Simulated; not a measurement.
# Ba2Co2S4, a composed functional: a self-consistent calculation at fixed positions

Program: an electronic-structure code (development build), plane waves with its own PAW datasets. The cell is strained, with displaced atoms. It was generated, and needn't be a real material.

## Input

Lengths are in Å, energies in eV and positions fractional. Keys for the starting density, mixing and convergence are left out.

```yaml
crystal:
  lattice:
    - [3.290986, 3.502378, -0.009878]
    - [3.137393, -3.349999, 0.073034]
    - [-0.087661, 0.114173, -8.691629]
  atoms:
    - { symbol: Ba, position: [0.250548, 0.757139, 0.824789] }
    - { symbol: Ba, position: [0.766778, 0.233674, 0.195669] }
    - { symbol: Co, position: [0.227603, 0.729947, 0.432957] }
    - { symbol: Co, position: [0.783446, 0.245081, 0.592091] }
    - { symbol: S, position: [0.269262, 0.727028, 0.149923] }
    - { symbol: S, position: [0.749015, 0.243298, 0.879747] }
    - { symbol: S, position: [0.724051, 0.759023, 0.523596] }
    - { symbol: S, position: [0.250815, 0.278578, 0.492681] }
kpoints:
  mp_grid: { grid: [4, 4, 2], shift: [0.0, 0.0, 0.0] }
magnetization:
  spin_polarized: false
scf:
  occupations: { method: methfessel_paxton, width: 0.0147 }
  lower_state_search: "off"
hamiltonian:
  pseudopotentials: { kind: paw }
  xc:
    exchange: { pbe: { weight: 1.0, kappa: 0.471, mu: 0.1246 } }
    correlation: lda
basis:
  ecutwfc: 420
```

## Result

- Free energy: -25654.7551 eV per cell, -3206.8444 eV per atom (its zero depends on the PAW datasets)
- Energy extrapolated to zero smearing: -25654.7550 eV per cell
- Valence electrons: 78
- k-points at the start of the run: 20
- Spin: not polarised

Electrons near each atom are the smooth valence density's integral over a sphere (radii in Å: Ba 1.40, Co 1.39, S 1.32). The spheres may overlap, only waves up to 11 Å⁻¹ are summed, and the values aren't ionic charges.

| Atom | Electrons |
|---|---|
| Ba 1 | 7.36 |
| Ba 2 | 7.38 |
| Co 3 | 16.56 |
| Co 4 | 16.46 |
| S 5 | 5.33 |
| S 6 | 5.34 |
| S 7 | 5.32 |
| S 8 | 5.38 |

Long-wave Fourier components of the smooth valence density, as its integral over the cell times exp(-iG·r), in electrons:

| h k l | d, Å | Re | Im |
|---|---|---|---|
| 0 0 1 | 8.688 | -25.3 | 1.67 |
| 1 0 0 | 4.796 | 4.54 | -0.22 |
| 0 1 0 | 4.579 | -1.49 | -0.07 |
| 0 0 2 | 4.344 | 14.7 | -2.10 |
| 1 0 1 | 4.204 | -14.2 | 1.79 |
| 1 0 -1 | 4.194 | 6.54 | 0.70 |
| 0 1 -1 | 4.105 | -7.18 | -2.27 |
| 0 1 1 | 3.998 | 10.8 | 0.38 |
| 1 -1 0 | 3.422 | -35.0 | 6.03 |
| 1 0 2 | 3.224 | 23.6 | -4.12 |
| 1 0 -2 | 3.216 | -20.3 | -2.29 |
| 1 -1 1 | 3.213 | 9.40 | -3.78 |
| 1 1 0 | 3.211 | 33.2 | 1.38 |
| 0 1 -2 | 3.203 | 18.5 | 4.14 |

This state isn't known to be the ground state.
